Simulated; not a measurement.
# W5Sr, a composed functional: a self-consistent calculation at fixed positions

Program: an electronic-structure code (development build), plane waves with its own PAW datasets. The cell is a known structure type with other elements put in, at an estimated volume. It was generated, and needn't be a real material.

## Input

Lengths are in Å, energies in eV and positions fractional. Keys for the starting density, mixing and convergence are left out.

```yaml
crystal:
  lattice:
    - [2.792586, 4.836895, 0.0]
    - [-2.792586, 4.836895, 0.0]
    - [0.0, 0.0, 4.556952]
  atoms:
    - { symbol: W, position: [0.3333, 0.3334, 0.0] }
    - { symbol: W, position: [0.6666, 0.6667, 0.0] }
    - { symbol: W, position: [0.5, 0.5, 0.5] }
    - { symbol: W, position: [0.5, 0.0, 0.5] }
    - { symbol: W, position: [0.0, 0.5, 0.5] }
    - { symbol: Sr, position: [0.0, 0.0, 0.0] }
kpoints:
  mp_grid: { grid: [4, 4, 4], shift: [0.0, 0.0, 0.0] }
magnetization:
  spin_polarized: false
scf:
  occupations: { method: fermi_dirac }
  lower_state_search: "off"
hamiltonian:
  pseudopotentials: { kind: paw }
  xc: { exchange: { rpbe: 0.75, rpw86: 0.25 }, correlation: pbesol }
basis:
  ecutwfc: 420
```

## Result

- Free energy: -55698.6493 eV per cell, -9283.1082 eV per atom (its zero depends on the PAW datasets)
- Energy extrapolated to zero smearing: -55698.5721 eV per cell
- Valence electrons: 80
- k-points at the start of the run: 21
- Spin: not polarised

Electrons near each atom are the smooth valence density's integral over a sphere (radii in Å: W 1.40, Sr 1.40). The spheres may overlap, only waves up to 11 Å⁻¹ are summed, and the values aren't ionic charges.

| Atom | Electrons |
|---|---|
| W 1 | 12.43 |
| W 2 | 12.43 |
| W 3 | 12.50 |
| W 4 | 12.50 |
| W 5 | 12.50 |
| Sr 6 | 8.18 |

Long-wave Fourier components of the smooth valence density, as its integral over the cell times exp(-iG·r), in electrons:

| h k l | d, Å | Re | Im |
|---|---|---|---|
| 0 1 0 | 4.837 | -14.3 | 0.00 |
| 1 0 0 | 4.837 | -14.3 | 0.00 |
| 1 1 0 | 4.837 | -14.3 | 0.00 |
| 0 0 1 | 4.557 | -3.53 | 0.00 |
| 0 1 1 | 3.317 | 5.22 | 0.00 |
| 0 1 -1 | 3.317 | 5.22 | 0.00 |
| 1 0 1 | 3.317 | 5.22 | 0.00 |
| 1 0 -1 | 3.317 | 5.22 | 0.00 |
| 1 1 1 | 3.317 | 5.22 | 0.00 |
| 1 1 -1 | 3.317 | 5.22 | 0.00 |
| 1 -1 0 | 2.793 | 11.0 | 0.01 |
| 1 2 0 | 2.793 | 11.0 | 0.00 |
| 2 1 0 | 2.793 | 11.0 | 0.00 |
| 0 2 0 | 2.418 | 14.4 | 0.00 |

This state isn't known to be the ground state.
